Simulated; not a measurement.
# Cd4As3Na, HSE06: a self-consistent calculation at fixed positions

Program: an electronic-structure code (development build), plane waves with its own PAW datasets. The cell is a known structure type with other elements put in, at an estimated volume. It was generated, and needn't be a real material.

## Input

Lengths are in Å, energies in eV and positions fractional. Keys for the starting density, mixing and convergence are left out.

```yaml
crystal:
  lattice:
    - [2.205578, 3.820166, 0.0]
    - [-2.205578, 3.820166, 0.0]
    - [0.0, -2.546778, 11.808724]
  atoms:
    - { symbol: Cd, position: [0.08918, 0.08918, 0.26754] }
    - { symbol: Cd, position: [0.91082, 0.91082, 0.73246] }
    - { symbol: Cd, position: [0.30141, 0.30141, 0.90423] }
    - { symbol: Cd, position: [0.69859, 0.69859, 0.09577] }
    - { symbol: As, position: [0.22775, 0.22775, 0.68325] }
    - { symbol: As, position: [0.77225, 0.77225, 0.31675] }
    - { symbol: As, position: [0.0, 0.0, 0.0] }
    - { symbol: Na, position: [0.5, 0.5, 0.5] }
kpoints:
  mp_grid: { grid: [3, 3, 1], shift: [0, 0, 0] }
magnetization:
  spin_polarized: false
scf:
  occupations: { method: fermi_dirac }
hamiltonian:
  pseudopotentials: { kind: paw }
  xc: hse06
basis:
  ecutwfc: 420
```

## Result

The hybrid ran on the mesh above. Its free energy and density were then corrected to a 5×5×2 mesh, by adding the change that a PBE run showed between the two meshes.

- Free energy: -49092.9168 eV per cell, -6136.6146 eV per atom (its zero depends on the PAW datasets)
- Valence electrons: 134
- k-points at the start of the run: 4
- Spin: not polarised

Electrons near each atom are the smooth valence density's integral over a sphere (radii in Å: Cd 1.40, As 1.40, Na 1.40). The spheres may overlap, only waves up to 11 Å⁻¹ are summed, and the values aren't ionic charges.

| Atom | Electrons |
|---|---|
| Cd 1 | 18.80 |
| Cd 2 | 18.80 |
| Cd 3 | 18.72 |
| Cd 4 | 18.72 |
| As 5 | 14.17 |
| As 6 | 14.17 |
| As 7 | 14.12 |
| Na 8 | 8.14 |

Long-wave Fourier components of the smooth valence density, as its integral over the cell times exp(-iG·r), in electrons:

| h k l | d, Å | Re | Im |
|---|---|---|---|
| 0 0 1 | 11.809 | 21.6 | 0.00 |
| 0 0 2 | 5.904 | -18.6 | 0.00 |
| 0 0 3 | 3.936 | 29.8 | 0.00 |
| 0 1 0 | 3.798 | 23.9 | 0.00 |
| 1 0 0 | 3.798 | 23.9 | 0.00 |
| 1 1 -1 | 3.798 | 23.9 | 0.00 |
| 1 0 -1 | 3.734 | -14.5 | 0.00 |
| 1 1 0 | 3.734 | -14.5 | 0.00 |
| 0 1 -1 | 3.734 | -14.5 | 0.00 |
| 1 0 1 | 3.508 | 26.7 | 0.00 |
| 0 1 1 | 3.508 | 26.7 | 0.00 |
| 1 1 -2 | 3.508 | 26.7 | 0.00 |
| 0 1 -2 | 3.362 | -38.1 | 0.00 |
| 1 0 -2 | 3.362 | -38.1 | 0.00 |

This state isn't known to be the ground state.
